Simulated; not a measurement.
# CrS2Li, r2SCAN with spin-orbit coupling: a self-consistent calculation at fixed positions

Program: an electronic-structure code (development build), plane waves with its own PAW datasets. The cell is strained, with displaced atoms. It was generated, and needn't be a real material.

## Input

Lengths are in Å, energies in eV and positions fractional. Keys for the starting density, mixing and convergence are left out.

```yaml
crystal:
  lattice:
    - [1.734013, 3.001316, 0.018815]
    - [-1.707248, 2.985863, 0.04546]
    - [-0.046413, 0.064641, 5.99056]
  atoms:
    - { symbol: Cr, position: [0.003769, 0.996185, 0.997716], spin: 3, spin_axis: [0.50025, 0.86586, 0.00543] }
    - { symbol: S, position: [0.324318, 0.335428, 0.228209] }
    - { symbol: S, position: [0.666549, 0.66147, 0.764932] }
    - { symbol: Li, position: [0.002175, 0.990866, 0.502304] }
kpoints:
  mp_grid: { grid: [6, 6, 3], shift: [0.5, 0.0, 0.5] }
magnetization:
  noncollinear: true
  spin_orbit: true
scf:
  occupations: { method: fermi_dirac }
hamiltonian:
  pseudopotentials: { kind: paw_fr }
  xc: r2scan
basis:
  ecutwfc: 500
```

## Result

- Free energy: -5403.0141 eV per cell, -1350.7535 eV per atom (its zero depends on the PAW datasets)
- Energy extrapolated to zero smearing: -5403.0141 eV per cell
- Valence electrons: 29
- k-points at the start of the run: 108
- Spin: spinor wavefunctions
- Total spin moment of the cell: about (1.5, 2.6, 0.0) μB

Electrons near each atom are the smooth valence density's integral over a sphere (radii in Å: Cr 1.40, S 1.32, Li 1.40). The spheres may overlap, only waves up to 11 Å⁻¹ are summed, and the values aren't ionic charges. The spin moments are the program's own, under a smooth weight round each atom that overlaps its neighbours', so an atom can show some of a neighbour's spin and they needn't add up to the total.

| Atom | Electrons | Spin moment (x, y, z), μB |
|---|---|---|
| Cr 1 | 13.35 | 1.35, 2.33, 0.01 |
| S 2 | 5.49 | 0.01, 0.02, 0.00 |
| S 3 | 5.49 | 0.01, 0.02, 0.00 |
| Li 4 | 2.82 | 0.00, 0.00, 0.00 |

Long-wave Fourier components of the smooth valence density, as the integral over the cell of the density times exp(-iG·r), in electrons:

| h k l | d, Å | Re | Im |
|---|---|---|---|
| 0 0 1 | 5.989 | 11.0 | 0.24 |
| 1 0 0 | 2.995 | 8.63 | -0.32 |
| 0 0 2 | 2.994 | 5.97 | -0.02 |
| 1 1 0 | 2.993 | 8.48 | -0.02 |
| 0 1 0 | 2.971 | 8.37 | 0.30 |
| 1 1 1 | 2.701 | 10.4 | 0.28 |
| 0 1 1 | 2.688 | 2.99 | 0.14 |
| 1 0 -1 | 2.682 | 10.4 | -0.31 |
| 1 0 1 | 2.676 | 2.93 | -0.24 |
| 1 1 -1 | 2.654 | 3.01 | -0.29 |
| 0 1 -1 | 2.636 | 10.0 | -0.08 |
| 1 1 2 | 2.140 | 10.1 | 0.35 |
| 0 1 2 | 2.135 | 9.26 | 0.45 |
| 1 0 -2 | 2.121 | 9.94 | -0.37 |

This state isn't known to be the ground state.
